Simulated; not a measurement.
# B, PBE: a self-consistent calculation at fixed positions

Program: an electronic-structure code (development build), plane waves with its own PAW datasets. The system is an isolated atom, molecule or cluster in a periodic box.

## Input

Lengths are in Å, energies in eV and positions fractional. Keys for the starting density, mixing and convergence are left out.

```yaml
crystal:
  lattice:
    - [6.956781, 0.0, 0.0]
    - [0.0, 7.385098, 0.0]
    - [0.0, 0.0, 7.51883]
  atoms:
    - { symbol: B, position: [0.258085, 0.068107, 0.744114] }
kpoints:
  mp_grid: { grid: [1, 1, 1], shift: [0.0, 0.0, 0.0] }
magnetization:
  spin_polarized: false
scf:
  occupations: { method: fermi_dirac }
  lower_state_search: "off"
hamiltonian:
  pseudopotentials: { kind: paw }
  xc: pbe
basis:
  ecutwfc: 420
```

## Result

- Free energy: -149.4681 eV per cell, -149.4681 eV per atom (its zero depends on the PAW datasets)
- Energy extrapolated to zero smearing: -149.3330 eV per cell
- Valence electrons: 3
- k-points at the start of the run: 1
- Spin: not polarised

Electrons near each atom are the smooth valence density's integral over a sphere (radii in Å: B 1.15). The spheres may overlap, only waves up to 11 Å⁻¹ are summed, and the values aren't ionic charges.

| Atom | Electrons |
|---|---|
| B 1 | 1.88 |

Long-wave Fourier components of the smooth valence density, as its integral over the cell times exp(-iG·r), in electrons:

| h k l | d, Å | Re | Im |
|---|---|---|---|
| 0 0 1 | 7.519 | -0.09 | 2.53 |
| 0 1 0 | 7.385 | 2.29 | -1.05 |
| 1 0 0 | 6.957 | -0.13 | -2.47 |
| 0 1 1 | 5.269 | 0.82 | 1.98 |
| 0 1 -1 | 5.269 | -0.96 | -1.92 |
| 1 0 1 | 5.106 | 2.11 | -0.03 |
| 1 0 -1 | 5.106 | -2.10 | 0.18 |
| 1 1 0 | 5.064 | -0.97 | -1.86 |
| 1 -1 0 | 5.064 | 0.77 | -1.95 |
| 1 1 1 | 4.200 | 1.63 | -0.77 |
| 1 1 -1 | 4.200 | -1.57 | 0.89 |
| 1 -1 1 | 4.200 | 1.65 | 0.72 |
| 1 -1 -1 | 4.200 | -1.70 | -0.60 |
| 0 0 2 | 3.759 | -1.58 | -0.12 |

This state isn't known to be the ground state.
